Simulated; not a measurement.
# Fe2Rb2S4, PBE: a self-consistent calculation at fixed positions

Program: an electronic-structure code (development build), plane waves with its own PAW datasets. The cell is strained, with displaced atoms. It was generated, and needn't be a real material.

## Input

Lengths are in Å, energies in eV and positions fractional. Keys for the starting density, mixing and convergence are left out.

```yaml
crystal:
  lattice:
    - [3.459275, 5.55259, -0.004496]
    - [3.487726, -5.570194, 0.004548]
    - [1.984396, -0.001112, -4.86161]
  atoms:
    - { symbol: Fe, position: [0.018795, 0.972167, 0.720062], spin: 4, spin_axis: [1.0, 0.0, 0.0] }
    - { symbol: Fe, position: [0.007968, 0.954992, 0.22148], spin: 4, spin_axis: [-0.5, 0.86602, 0.0] }
    - { symbol: Rb, position: [0.324766, 0.644977, 0.701881] }
    - { symbol: Rb, position: [0.669596, 0.371428, 0.282817] }
    - { symbol: S, position: [0.31287, 0.066298, 0.967223] }
    - { symbol: S, position: [0.935114, 0.697384, 0.582355] }
    - { symbol: S, position: [0.720184, 0.913777, 0.1548] }
    - { symbol: S, position: [0.098065, 0.292853, 0.468659] }
kpoints:
  mp_grid: { grid: [3, 3, 4], shift: [0.5, 0.0, 0.0] }
magnetization:
  noncollinear: true
  spin_orbit: false
scf:
  occupations: { method: methfessel_paxton, width: 0.0125 }
hamiltonian:
  pseudopotentials: { kind: paw }
  xc: pbe
basis:
  ecutwfc: 420
```

## Result

- Free energy: -19107.1809 eV per cell, -2388.3976 eV per atom (its zero depends on the PAW datasets)
- Energy extrapolated to zero smearing: -19107.1809 eV per cell
- Valence electrons: 74
- k-points at the start of the run: 19
- Spin: spinor wavefunctions
- Total spin moment of the cell: about (0.0, 0.0, 0.0) μB

Electrons near each atom are the smooth valence density's integral over a sphere (radii in Å: Fe 1.40, Rb 1.40, S 1.32). The spheres may overlap, only waves up to 11 Å⁻¹ are summed, and the values aren't ionic charges. The spin moments are the program's own, under a smooth weight round each atom that overlaps its neighbours', so an atom can show some of a neighbour's spin and they needn't add up to the total.

| Atom | Electrons | Spin moment (x, y, z), μB |
|---|---|---|
| Fe 1 | 16.31 | 1.92, -1.01, 0.00 |
| Fe 2 | 17.03 | -1.71, 0.90, 0.00 |
| Rb 3 | 7.53 | -0.01, 0.00, 0.00 |
| Rb 4 | 7.49 | 0.00, 0.00, 0.00 |
| S 5 | 5.71 | -0.20, 0.11, 0.00 |
| S 6 | 5.79 | 0.09, -0.04, 0.00 |
| S 7 | 5.69 | -0.20, 0.11, 0.00 |
| S 8 | 5.46 | 0.13, -0.07, 0.00 |

Long-wave Fourier components of the smooth valence density, as its integral over the cell times exp(-iG·r), in electrons:

| h k l | d, Å | Re | Im |
|---|---|---|---|
| 0 1 0 | 5.581 | 24.5 | 7.35 |
| 1 -1 0 | 5.561 | 26.0 | -9.64 |
| 1 0 0 | 5.555 | 27.6 | -3.12 |
| 0 0 1 | 4.862 | -4.74 | -1.64 |
| 0 1 1 | 4.458 | 1.84 | -1.93 |
| 1 0 1 | 4.451 | 6.67 | 1.85 |
| 1 -1 1 | 3.663 | -3.82 | -3.80 |
| 1 -1 -1 | 3.657 | 4.18 | -0.60 |
| 1 1 1 | 3.321 | -0.75 | 0.38 |
| 1 -2 0 | 3.220 | 26.3 | -11.0 |
| 1 1 0 | 3.216 | 23.8 | 3.59 |
| 2 -1 0 | 3.205 | 28.8 | -7.74 |
| 0 1 -1 | 3.186 | 12.7 | 1.02 |
| 1 0 -1 | 3.179 | -15.6 | -1.01 |

This state isn't known to be the ground state.
